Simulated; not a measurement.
# V2F6, r2SCAN +U: a self-consistent calculation at fixed positions

Program: an electronic-structure code (development build), plane waves with its own PAW datasets. The cell is a known structure type with other elements put in, at an estimated volume. It was generated, and needn't be a real material.

## Input

Lengths are in Å, energies in eV and positions fractional. Keys for the starting density, mixing and convergence are left out.

```yaml
crystal:
  lattice:
    - [5.07648842, 0.0, 0.0]
    - [-2.53824421, 4.39636943, 0.0]
    - [-2.53824421, 1.46545681, 4.52550635]
  atoms:
    - { symbol: V, position: [0.0, 0.0, 0.0] }
    - { symbol: V, position: [0.5, 0.5, 0.5] }
    - { symbol: F, position: [0.1305, 0.25, 0.25] }
    - { symbol: F, position: [0.75, 0.6305, 0.25] }
    - { symbol: F, position: [0.3695, 0.8695, 0.25] }
    - { symbol: F, position: [0.8695, 0.75, 0.75] }
    - { symbol: F, position: [0.25, 0.3695, 0.75] }
    - { symbol: F, position: [0.6305, 0.1305, 0.75] }
kpoints:
  mp_grid: { grid: [4, 4, 4], shift: [0.0, 0.0, 0.5] }
magnetization:
  spin_polarized: true
scf:
  occupations: { method: fermi_dirac }
hamiltonian:
  pseudopotentials: { kind: paw }
  xc: r2scan
  hubbard: { projectors: atomic, sites: [{ species: V, l: d, u_eff: 4.0 }] }
basis:
  ecutwfc: 500
```

## Result

- Free energy: -10696.0394 eV per cell, -1337.0049 eV per atom (its zero depends on the PAW datasets)
- Energy extrapolated to zero smearing: -10696.0394 eV per cell
- Valence electrons: 68
- k-points at the start of the run: 10
- Spin: collinear
- Total spin moment of the cell: about 4.0 μB

Electrons near each atom are the smooth valence density's integral over a sphere (radii in Å: V 1.40, F 0.96). The spheres may overlap, only waves up to 11 Å⁻¹ are summed, and the values aren't ionic charges. The spin moments are the program's own, from other spheres that don't overlap.

| Atom | Electrons | Spin moment, μB |
|---|---|---|
| V 1 | 12.68 | 1.58 |
| V 2 | 12.68 | 1.58 |
| F 3 | 6.80 | 0.00 |
| F 4 | 6.80 | 0.00 |
| F 5 | 6.80 | 0.00 |
| F 6 | 6.80 | 0.00 |
| F 7 | 6.80 | 0.00 |
| F 8 | 6.80 | 0.00 |

Long-wave Fourier components of the smooth valence density, as its integral over the cell times exp(-iG·r), in electrons:

| h k l | d, Å | Re | Im |
|---|---|---|---|
| 1 0 -1 | 3.690 | 23.8 | 0.00 |
| 1 -1 0 | 3.690 | 23.8 | 0.00 |
| 0 1 1 | 3.690 | 23.8 | 0.00 |
| 0 1 -1 | 2.687 | 10.3 | 0.00 |
| 1 0 1 | 2.687 | 10.3 | 0.00 |
| 1 -1 -2 | 2.687 | 10.3 | 0.00 |
| 1 1 0 | 2.538 | 0.48 | 0.00 |
| 1 -2 -1 | 2.538 | 0.48 | 0.00 |
| 2 -1 -1 | 2.538 | 0.48 | 0.00 |
| 0 0 2 | 2.263 | -14.0 | 0.00 |
| 1 1 1 | 2.214 | -21.0 | 0.00 |
| 1 1 -1 | 2.214 | 21.0 | 0.00 |
| 1 -2 0 | 2.214 | -21.0 | 0.00 |
| 1 -2 -2 | 2.214 | 21.0 | 0.00 |

This state isn't known to be the ground state.
